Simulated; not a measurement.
# Eu3PbP, r2SCAN: a self-consistent calculation at fixed positions

Program: an electronic-structure code (development build), plane waves with its own PAW datasets. The cell is a known structure type with other elements put in, at an estimated volume. It was generated, and needn't be a real material.

## Input

Lengths are in Å, energies in eV and positions fractional. Keys for the starting density, mixing and convergence are left out.

```yaml
crystal:
  lattice:
    - [5.187057, 0.0, 0.0]
    - [0.0, 5.187057, 0.0]
    - [0.0, 0.0, 5.187057]
  atoms:
    - { symbol: Eu, position: [0.5, 0.0, 0.0] }
    - { symbol: Eu, position: [0.0, 0.5, 0.0] }
    - { symbol: Eu, position: [0.0, 0.0, 0.5] }
    - { symbol: Pb, position: [0.5, 0.5, 0.5] }
    - { symbol: P, position: [0.0, 0.0, 0.0] }
kpoints:
  mp_grid: { grid: [4, 4, 4], shift: [0.5, 0.5, 0.5] }
magnetization:
  spin_polarized: false
scf:
  occupations: { method: fermi_dirac }
  lower_state_search: standard
hamiltonian:
  pseudopotentials: { kind: paw }
  xc: r2scan
basis:
  ecutwfc: 500
```

## Result

- Free energy: -39002.5825 eV per cell, -7800.5165 eV per atom (its zero depends on the PAW datasets)
- Energy extrapolated to zero smearing: -39002.4055 eV per cell
- Valence electrons: 70
- k-points at the start of the run: 32 (the crystal's symmetry wasn't imposed)
- Spin: not polarised

Electrons near each atom are the smooth valence density's integral over a sphere (radii in Å: Eu 1.40, Pb 1.40, P 1.39). The spheres may overlap, only waves up to 11 Å⁻¹ are summed, and the values aren't ionic charges.

| Atom | Electrons |
|---|---|
| Eu 1 | 14.84 |
| Eu 2 | 14.84 |
| Eu 3 | 14.84 |
| Pb 4 | 12.07 |
| P 5 | 5.19 |

Long-wave Fourier components of the smooth valence density, as its integral over the cell times exp(-iG·r), in electrons:

| h k l | d, Å | Re | Im |
|---|---|---|---|
| 0 0 1 | 5.187 | 6.11 | 0.00 |
| 0 1 0 | 5.187 | 6.11 | 0.00 |
| 1 0 0 | 5.187 | 6.11 | 0.00 |
| 0 1 1 | 3.668 | 0.63 | 0.00 |
| 0 1 -1 | 3.668 | 0.61 | 0.00 |
| 1 0 1 | 3.668 | 0.63 | 0.00 |
| 1 0 -1 | 3.668 | 0.61 | 0.00 |
| 1 1 0 | 3.668 | 0.63 | 0.00 |
| 1 -1 0 | 3.668 | 0.61 | 0.00 |
| 1 1 1 | 2.995 | -34.3 | 0.00 |
| 1 1 -1 | 2.995 | -34.3 | 0.00 |
| 1 -1 1 | 2.995 | -34.3 | 0.00 |
| 1 -1 -1 | 2.995 | -34.3 | 0.00 |
| 0 0 2 | 2.594 | 32.4 | 0.00 |

This state isn't known to be the ground state.
